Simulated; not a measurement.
# Sr2CuO2Cl2, r2SCAN: a self-consistent calculation at fixed positions

Program: an electronic-structure code (development build), plane waves with its own PAW datasets. The cell matches entry 2002194 of the Crystallography Open Database, at 1.007 times its volume per atom.

## Input

Lengths are in Å, energies in eV and positions fractional. Keys for the starting density, mixing and convergence are left out.

```yaml
crystal:
  lattice:
    - [-1.99207347, 1.99207347, 7.82696943]
    - [1.99207347, -1.99207347, 7.82696943]
    - [1.99207347, 1.99207347, -7.82696943]
  atoms:
    - { symbol: Sr, position: [0.3922, 0.3922, 0.0] }
    - { symbol: Sr, position: [0.6078, 0.6078, 0.0] }
    - { symbol: Cu, position: [0.0, 0.0, 0.0] }
    - { symbol: O, position: [0.5, 0.0, 0.5] }
    - { symbol: O, position: [0.0, 0.5, 0.5] }
    - { symbol: Cl, position: [0.1832, 0.1832, 0.0] }
    - { symbol: Cl, position: [0.8168, 0.8168, 0.0] }
kpoints:
  mp_grid: { grid: [5, 5, 6], shift: [0.0, 0.0, 0.5] }
magnetization:
  spin_polarized: true
scf:
  occupations: { method: fermi_dirac }
hamiltonian:
  pseudopotentials: { kind: paw }
  xc: r2scan
basis:
  ecutwfc: 500
```

## Result

- Free energy: -17057.0821 eV per cell, -2436.7260 eV per atom (its zero depends on the PAW datasets)
- Energy extrapolated to zero smearing: -17057.0672 eV per cell
- Valence electrons: 65
- k-points at the start of the run: 45
- Spin: collinear, with every site's spin moment under 0.01 μB

Electrons near each atom are the smooth valence density's integral over a sphere (radii in Å: Sr 1.40, Cu 1.40, O 0.95, Cl 1.28). The spheres may overlap, only waves up to 11 Å⁻¹ are summed, and the values aren't ionic charges.

| Atom | Electrons |
|---|---|
| Sr 1 | 8.05 |
| Sr 2 | 8.05 |
| Cu 3 | 18.90 |
| O 4 | 5.69 |
| O 5 | 5.69 |
| Cl 6 | 6.27 |
| Cl 7 | 6.27 |

Long-wave Fourier components of the smooth valence density, as its integral over the cell times exp(-iG·r), in electrons:

| h k l | d, Å | Re | Im |
|---|---|---|---|
| 1 1 -1 | 7.827 | 25.0 | 0.00 |
| 2 2 -2 | 3.913 | 14.4 | 0.00 |
| 0 1 0 | 3.861 | 10.4 | 0.00 |
| 0 1 -1 | 3.861 | 10.4 | 0.00 |
| 1 0 0 | 3.861 | 10.4 | 0.00 |
| 1 0 -1 | 3.861 | 10.4 | 0.00 |
| 1 2 -1 | 3.167 | 11.9 | 0.00 |
| 1 2 -2 | 3.167 | 11.9 | 0.00 |
| 2 1 -1 | 3.167 | 11.9 | 0.00 |
| 2 1 -2 | 3.167 | 11.9 | 0.00 |
| 0 0 1 | 2.817 | 20.4 | 0.00 |
| 1 -1 0 | 2.817 | 20.4 | 0.00 |
| 1 1 0 | 2.651 | 3.19 | 0.00 |
| 0 2 -1 | 2.651 | 3.19 | 0.00 |

This state isn't known to be the ground state.
